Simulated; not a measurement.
# Gd2As2, PBE: a self-consistent calculation at fixed positions

Program: an electronic-structure code (development build), plane waves with its own PAW datasets. The cell is strained, with displaced atoms. It was generated, and needn't be a real material.

## Input

Lengths are in Å, energies in eV and positions fractional. Keys for the starting density, mixing and convergence are left out.

```yaml
crystal:
  lattice:
    - [-2.89558, 5.819666, 2.912383]
    - [2.892671, 0.00986, 2.889754]
    - [2.909043, 2.919821, -0.006512]
  atoms:
    - { symbol: Gd, position: [0.012252, 0.010767, 0.985888] }
    - { symbol: Gd, position: [0.487851, 0.471902, 0.085347] }
    - { symbol: As, position: [0.240672, 0.782878, 0.534636] }
    - { symbol: As, position: [0.776439, 0.28992, 0.484258] }
kpoints:
  mp_grid: { grid: [3, 5, 5], shift: [0.0, 0.0, 0.5] }
magnetization:
  spin_polarized: false
scf:
  occupations: { method: fermi_dirac }
  lower_state_search: "off"
hamiltonian:
  pseudopotentials: { kind: paw }
  xc: pbe
basis:
  ecutwfc: 420
```

## Result

- Free energy: -28367.7884 eV per cell, -7091.9471 eV per atom (its zero depends on the PAW datasets)
- Energy extrapolated to zero smearing: -28366.9613 eV per cell
- Valence electrons: 66
- k-points at the start of the run: 38
- Spin: not polarised

Electrons near each atom are the smooth valence density's integral over a sphere (radii in Å: Gd 1.40, As 1.40). The spheres may overlap, only waves up to 11 Å⁻¹ are summed, and the values aren't ionic charges.

| Atom | Electrons |
|---|---|
| Gd 1 | 15.95 |
| Gd 2 | 15.84 |
| As 3 | 14.31 |
| As 4 | 14.17 |

Long-wave Fourier components of the smooth valence density, as the integral over the cell of the density times exp(-iG·r), in electrons:

| h k l | d, Å | Re | Im |
|---|---|---|---|
| 1 0 0 | 6.713 | 3.11 | -2.58 |
| 1 0 1 | 3.515 | 2.28 | 5.34 |
| 0 1 1 | 3.500 | -2.15 | 5.29 |
| 0 1 0 | 3.489 | -0.30 | -2.75 |
| 0 0 1 | 3.364 | -0.10 | -3.60 |
| 2 0 0 | 3.356 | 1.64 | 2.27 |
| 1 1 1 | 3.354 | 2.05 | 3.45 |
| 1 -1 0 | 3.339 | 1.60 | -5.04 |
| 2 0 1 | 2.912 | 39.2 | -7.77 |
| 1 -1 -1 | 2.901 | 38.0 | 7.77 |
| 1 1 0 | 2.899 | 38.7 | -4.41 |
| 1 0 -1 | 2.671 | -3.39 | -7.05 |
| 2 1 1 | 2.668 | -1.37 | 1.35 |
| 2 -1 0 | 2.657 | -3.75 | -1.02 |

This state isn't known to be the ground state. Spin polarisation was switched off, and a magnetic state may lie much lower.
